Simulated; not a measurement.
# TlCl, revPBE with spin-orbit coupling: a self-consistent calculation at fixed positions

Program: an electronic-structure code (development build), plane waves with its own PAW datasets. The cell is a known structure type with other elements put in, then strained and with its atoms displaced. It was generated, and needn't be a real material.

## Input

Lengths are in Å, energies in eV and positions fractional. Keys for the starting density, mixing and convergence are left out.

```yaml
crystal:
  lattice:
    - [-0.000724, 2.94707, 2.975625]
    - [3.195232, -0.094821, 3.069723]
    - [3.129356, 2.975292, -0.028945]
  atoms:
    - { symbol: Tl, position: [0.992679, 0.99079, 0.976613] }
    - { symbol: Cl, position: [0.517432, 0.43149, 0.538615] }
kpoints:
  mp_grid: { grid: [5, 5, 5], shift: [0.5, 0.0, 0.5] }
magnetization:
  noncollinear: true
  spin_orbit: true
scf:
  occupations: { method: fermi_dirac }
hamiltonian:
  pseudopotentials: { kind: paw_fr }
  xc: revpbe
basis:
  ecutwfc: 420
```

## Result

- Free energy: -12574.4098 eV per cell, -6287.2049 eV per atom (its zero depends on the PAW datasets)
- Energy extrapolated to zero smearing: -12574.4098 eV per cell
- Valence electrons: 20
- k-points at the start of the run: 63
- Spin: spinor wavefunctions, with every site's spin moment under 0.01 μB

Electrons near each atom are the smooth valence density's integral over a sphere (radii in Å: Tl 1.40, Cl 1.28). The spheres may overlap, only waves up to 11 Å⁻¹ are summed, and the values aren't ionic charges.

| Atom | Electrons |
|---|---|
| Tl 1 | 11.21 |
| Cl 2 | 6.23 |

Long-wave Fourier components of the smooth valence density, as its integral over the cell times exp(-iG·r), in electrons:

| h k l | d, Å | Re | Im |
|---|---|---|---|
| 0 1 0 | 3.641 | 4.20 | -1.35 |
| 0 0 1 | 3.541 | 3.80 | 2.19 |
| 1 0 0 | 3.492 | 3.75 | 0.82 |
| 1 1 1 | 3.491 | 3.49 | 1.64 |
| 0 1 1 | 3.162 | 10.9 | 2.21 |
| 1 1 0 | 3.035 | 10.4 | 1.89 |
| 1 0 1 | 3.006 | 10.2 | 0.05 |
| 1 2 1 | 2.212 | 6.04 | 2.33 |
| 1 -1 0 | 2.202 | 6.16 | -1.03 |
| 0 1 -1 | 2.180 | 5.88 | 0.76 |
| 1 0 -1 | 2.167 | 6.20 | -0.21 |
| 1 1 2 | 2.156 | 5.79 | 1.40 |
| 2 1 1 | 2.094 | 5.59 | 1.16 |
| 0 2 1 | 1.920 | 2.48 | 0.24 |

This state isn't known to be the ground state.
